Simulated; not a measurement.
# I4C2H4, r2SCAN: a self-consistent calculation at fixed positions

Program: an electronic-structure code (development build), plane waves with its own PAW datasets. The cell is strained, with displaced atoms. It was generated, and needn't be a real material.

## Input

Lengths are in Å, energies in eV and positions fractional. Keys for the starting density, mixing and convergence are left out.

```yaml
crystal:
  lattice:
    - [-0.014562, -6.444118, 2.3383]
    - [3.624175, 0.011797, 2.348115]
    - [-3.626848, 0.004039, 7.048478]
  atoms:
    - { symbol: I, position: [0.727057, 0.709064, 0.689985] }
    - { symbol: I, position: [0.727504, 0.199488, 0.197538] }
    - { symbol: I, position: [0.274373, 0.051442, 0.056727] }
    - { symbol: I, position: [0.271702, 0.548191, 0.55841] }
    - { symbol: C, position: [0.994617, 0.489555, 0.505666] }
    - { symbol: C, position: [0.004873, 0.001886, 0.996687] }
    - { symbol: H, position: [0.002606, 0.607266, 0.370541] }
    - { symbol: H, position: [0.007774, 0.099703, 0.883391] }
    - { symbol: H, position: [0.000948, 0.25747, 0.495733] }
    - { symbol: H, position: [0.998447, 0.772995, 0.984938] }
kpoints:
  mp_grid: { grid: [3, 4, 3], shift: [0.5, 0.0, 0.0] }
magnetization:
  spin_polarized: false
scf:
  occupations: { method: fermi_dirac }
  lower_state_search: "off"
hamiltonian:
  pseudopotentials: { kind: paw }
  xc: r2scan
basis:
  ecutwfc: 500
```

## Result

- Free energy: -30677.6962 eV per cell, -3067.7696 eV per atom (its zero depends on the PAW datasets)
- Energy extrapolated to zero smearing: -30677.6962 eV per cell
- Valence electrons: 80
- k-points at the start of the run: 19
- Spin: not polarised

Electrons near each atom are the smooth valence density's integral over a sphere (radii in Å: I 1.40, C 1.06, H 0.66). The spheres may overlap, only waves up to 11 Å⁻¹ are summed, and the values aren't ionic charges.

| Atom | Electrons |
|---|---|
| I 1 | 15.14 |
| I 2 | 15.10 |
| I 3 | 15.15 |
| I 4 | 15.13 |
| C 5 | 4.26 |
| C 6 | 4.42 |
| H 7 | 0.83 |
| H 8 | 1.08 |
| H 9 | 0.99 |
| H 10 | 0.98 |

Long-wave Fourier components of the smooth valence density, as its integral over the cell times exp(-iG·r), in electrons:

| h k l | d, Å | Re | Im |
|---|---|---|---|
| 0 0 1 | 7.544 | -0.57 | 0.10 |
| 1 0 0 | 6.448 | 1.96 | -0.04 |
| 1 0 1 | 5.811 | 0.35 | -0.62 |
| 1 0 -1 | 4.318 | -0.44 | -1.02 |
| 0 1 0 | 4.242 | 0.76 | -0.24 |
| 1 1 0 | 3.835 | -0.58 | 0.42 |
| 0 1 1 | 3.775 | 6.54 | -27.4 |
| 0 0 2 | 3.772 | 6.80 | -29.7 |
| 1 0 2 | 3.771 | 6.76 | -29.5 |
| 1 1 1 | 3.764 | 6.46 | -31.4 |
| 0 1 -1 | 3.625 | 52.0 | -0.21 |
| 2 0 1 | 3.338 | 0.72 | 0.36 |
| 1 -1 0 | 3.310 | 0.29 | 0.71 |
| 2 0 0 | 3.224 | -33.8 | 0.04 |

This state isn't known to be the ground state.
